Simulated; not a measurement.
# RhLiO2, r2SCAN with spin-orbit coupling: a self-consistent calculation at fixed positions

Program: an electronic-structure code (development build), plane waves with its own PAW datasets. The cell matches entry 1008161 of the Crystallography Open Database, at 1.034 times its volume per atom.

## Input

Lengths are in Å, energies in eV and positions fractional. Keys for the starting density, mixing and convergence are left out.

```yaml
crystal:
  lattice:
    - [3.054157, 0.0, 0.0]
    - [-1.527078, 2.64498, 0.0]
    - [-1.527078, 0.88166, 4.820582]
  atoms:
    - { symbol: Rh, position: [0.0, 0.0, 0.0], spin: 1, spin_axis: [-0.2975, 0.17176, 0.93914] }
    - { symbol: Li, position: [0.5, 0.5, 0.5] }
    - { symbol: O, position: [0.25, 0.75, 0.75] }
    - { symbol: O, position: [0.75, 0.25, 0.25] }
kpoints:
  mp_grid: { grid: [7, 7, 4], shift: [0.5, 0.5, 0.0] }
magnetization:
  noncollinear: true
  spin_orbit: true
scf:
  occupations: { method: fermi_dirac, width: 0.1285 }
hamiltonian:
  pseudopotentials: { kind: paw_fr }
  xc: r2scan
basis:
  ecutwfc: 500
```

## Result

- Free energy: -7750.9327 eV per cell, -1937.7332 eV per atom (its zero depends on the PAW datasets)
- Energy extrapolated to zero smearing: -7750.9320 eV per cell
- Valence electrons: 32
- k-points at the start of the run: 99
- Spin: spinor wavefunctions, with every site's spin moment under 0.01 μB

Electrons near each atom are the smooth valence density's integral over a sphere (radii in Å: Rh 1.40, Li 1.40, O 0.95). The spheres may overlap, only waves up to 11 Å⁻¹ are summed, and the values aren't ionic charges.

| Atom | Electrons |
|---|---|
| Rh 1 | 16.30 |
| Li 2 | 3.20 |
| O 3 | 5.66 |
| O 4 | 5.66 |

Long-wave Fourier components of the smooth valence density, as its integral over the cell times exp(-iG·r), in electrons:

| h k l | d, Å | Re | Im |
|---|---|---|---|
| 0 0 1 | 4.821 | 11.5 | 0.00 |
| 0 1 0 | 2.602 | 7.62 | 0.00 |
| 1 0 0 | 2.602 | 7.62 | 0.00 |
| 1 -1 -1 | 2.602 | 7.62 | 0.00 |
| 0 1 1 | 2.484 | 2.86 | 0.00 |
| 1 0 -1 | 2.484 | 2.86 | 0.00 |
| 1 -1 0 | 2.484 | 2.86 | 0.00 |
| 0 0 2 | 2.410 | 2.82 | 0.00 |
| 0 1 -1 | 2.135 | 15.4 | 0.00 |
| 1 0 1 | 2.135 | 15.4 | 0.00 |
| 1 -1 -2 | 2.135 | 15.4 | 0.00 |
| 0 1 2 | 1.952 | 5.06 | 0.00 |
| 1 0 -2 | 1.952 | 5.06 | 0.00 |
| 1 -1 1 | 1.952 | 5.06 | 0.00 |

This state isn't known to be the ground state.
